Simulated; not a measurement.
# PrBaFe2O5, LDA: a self-consistent calculation at fixed positions

Program: an electronic-structure code (development build), plane waves with its own PAW datasets. The cell is a known structure type with other elements put in, at an estimated volume. It was generated, and needn't be a real material.

## Input

Lengths are in Å, energies in eV and positions fractional. Keys for the starting density, mixing and convergence are left out.

```yaml
crystal:
  lattice:
    - [4.043939, 0.0, 0.0]
    - [0.0, 4.037594, 0.0]
    - [0.0, 0.0, 7.799379]
  atoms:
    - { symbol: Pr, position: [0.0, 0.0, 0.5] }
    - { symbol: Ba, position: [0.0, 0.0, 0.0] }
    - { symbol: Fe, position: [0.5, 0.5, 0.25847] }
    - { symbol: Fe, position: [0.5, 0.5, 0.74153] }
    - { symbol: O, position: [0.5, 0.5, 0.0] }
    - { symbol: O, position: [0.5, 0.0, 0.3047] }
    - { symbol: O, position: [0.5, 0.0, 0.6953] }
    - { symbol: O, position: [0.0, 0.5, 0.305] }
    - { symbol: O, position: [0.0, 0.5, 0.695] }
kpoints:
  mp_grid: { grid: [5, 5, 3], shift: [0.5, 0.0, 0.5] }
magnetization:
  spin_polarized: false
scf:
  occupations: { method: fermi_dirac, width: 0.0217 }
  lower_state_search: "off"
hamiltonian:
  pseudopotentials: { kind: paw }
  xc: lda
basis:
  ecutwfc: 420
```

## Result

- Free energy: -24152.1426 eV per cell, -2683.5714 eV per atom (its zero depends on the PAW datasets)
- Energy extrapolated to zero smearing: -24152.1177 eV per cell
- Valence electrons: 85
- k-points at the start of the run: 18
- Spin: not polarised

Electrons near each atom are the smooth valence density's integral over a sphere (radii in Å: Pr 1.40, Ba 1.40, Fe 1.40, O 0.95). The spheres may overlap, only waves up to 11 Å⁻¹ are summed, and the values aren't ionic charges.

| Atom | Electrons |
|---|---|
| Pr 1 | 10.32 |
| Ba 2 | 7.32 |
| Fe 3 | 15.83 |
| Fe 4 | 15.83 |
| O 5 | 5.56 |
| O 6 | 5.57 |
| O 7 | 5.57 |
| O 8 | 5.57 |
| O 9 | 5.57 |

Long-wave Fourier components of the smooth valence density, as its integral over the cell times exp(-iG·r), in electrons:

| h k l | d, Å | Re | Im |
|---|---|---|---|
| 0 0 1 | 7.799 | -6.53 | 0.00 |
| 1 0 0 | 4.044 | -18.1 | 0.00 |
| 0 1 0 | 4.038 | -18.1 | 0.00 |
| 0 0 2 | 3.900 | -23.4 | 0.00 |
| 1 0 1 | 3.590 | -6.06 | 0.00 |
| 1 0 -1 | 3.590 | -6.06 | 0.00 |
| 0 1 1 | 3.586 | -6.02 | 0.00 |
| 0 1 -1 | 3.586 | -6.02 | 0.00 |
| 1 1 0 | 2.857 | 17.4 | 0.00 |
| 1 -1 0 | 2.857 | 17.4 | 0.00 |
| 1 0 2 | 2.807 | 25.5 | 0.00 |
| 1 0 -2 | 2.807 | 25.5 | 0.00 |
| 0 1 2 | 2.805 | 25.5 | 0.00 |
| 0 1 -2 | 2.805 | 25.5 | 0.00 |

This state isn't known to be the ground state.
